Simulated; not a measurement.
# Na4Ag2Sb2, PBE: a self-consistent calculation at fixed positions

Program: an electronic-structure code (development build), plane waves with its own PAW datasets. The cell is strained, with displaced atoms. It was generated, and needn't be a real material.

## Input

Lengths are in Å, energies in eV and positions fractional. Keys for the starting density, mixing and convergence are left out.

```yaml
crystal:
  lattice:
    - [4.695151, 3.938023, -0.038194]
    - [4.691084, -3.933241, -0.015414]
    - [0.033306, 0.016641, -5.821277]
  atoms:
    - { symbol: Na, position: [0.670422, 0.972318, 0.766716] }
    - { symbol: Na, position: [0.31588, 0.041168, 0.274913] }
    - { symbol: Na, position: [0.976988, 0.676538, 0.236902] }
    - { symbol: Na, position: [0.009004, 0.331864, 0.762809] }
    - { symbol: Ag, position: [0.500038, 0.507233, 0.996117] }
    - { symbol: Ag, position: [0.500572, 0.493358, 0.516636] }
    - { symbol: Sb, position: [0.221723, 0.789803, 0.760864] }
    - { symbol: Sb, position: [0.776678, 0.217519, 0.249316] }
kpoints:
  mp_grid: { grid: [3, 3, 3], shift: [0.0, 0.5, 0.5] }
magnetization:
  spin_polarized: false
scf:
  occupations: { method: fermi_dirac }
  lower_state_search: "off"
hamiltonian:
  pseudopotentials: { kind: paw }
  xc: pbe
basis:
  ecutwfc: 420
```

## Result

- Free energy: -34098.6298 eV per cell, -4262.3287 eV per atom (its zero depends on the PAW datasets)
- Energy extrapolated to zero smearing: -34098.6293 eV per cell
- Valence electrons: 104
- k-points at the start of the run: 14
- Spin: not polarised

Electrons near each atom are the smooth valence density's integral over a sphere (radii in Å: Na 1.40, Ag 1.40, Sb 1.40). The spheres may overlap, only waves up to 11 Å⁻¹ are summed, and the values aren't ionic charges.

| Atom | Electrons |
|---|---|
| Na 1 | 8.23 |
| Na 2 | 8.23 |
| Na 3 | 8.23 |
| Na 4 | 8.23 |
| Ag 5 | 18.13 |
| Ag 6 | 18.10 |
| Sb 7 | 13.22 |
| Sb 8 | 13.20 |

Long-wave Fourier components of the smooth valence density, as the integral over the cell of the density times exp(-iG·r), in electrons:

| h k l | d, Å | Re | Im |
|---|---|---|---|
| 1 0 0 | 6.034 | -20.6 | 0.49 |
| 0 1 0 | 6.028 | -19.9 | -0.54 |
| 0 0 1 | 5.821 | 1.92 | 2.19 |
| 1 1 0 | 4.693 | 37.4 | -0.71 |
| 1 0 1 | 4.214 | 11.8 | -1.35 |
| 0 1 1 | 4.194 | -12.7 | 0.85 |
| 0 1 -1 | 4.181 | 11.1 | 4.11 |
| 1 0 -1 | 4.165 | -8.97 | 3.43 |
| 1 -1 0 | 3.936 | 0.54 | -1.26 |
| 1 1 1 | 3.674 | 2.24 | 2.19 |
| 1 1 -1 | 3.633 | -1.45 | -1.74 |
| 1 -1 1 | 3.269 | -19.3 | 2.57 |
| 1 -1 -1 | 3.252 | 17.2 | 2.73 |
| 2 0 0 | 3.017 | 13.6 | 0.18 |

This state isn't known to be the ground state.
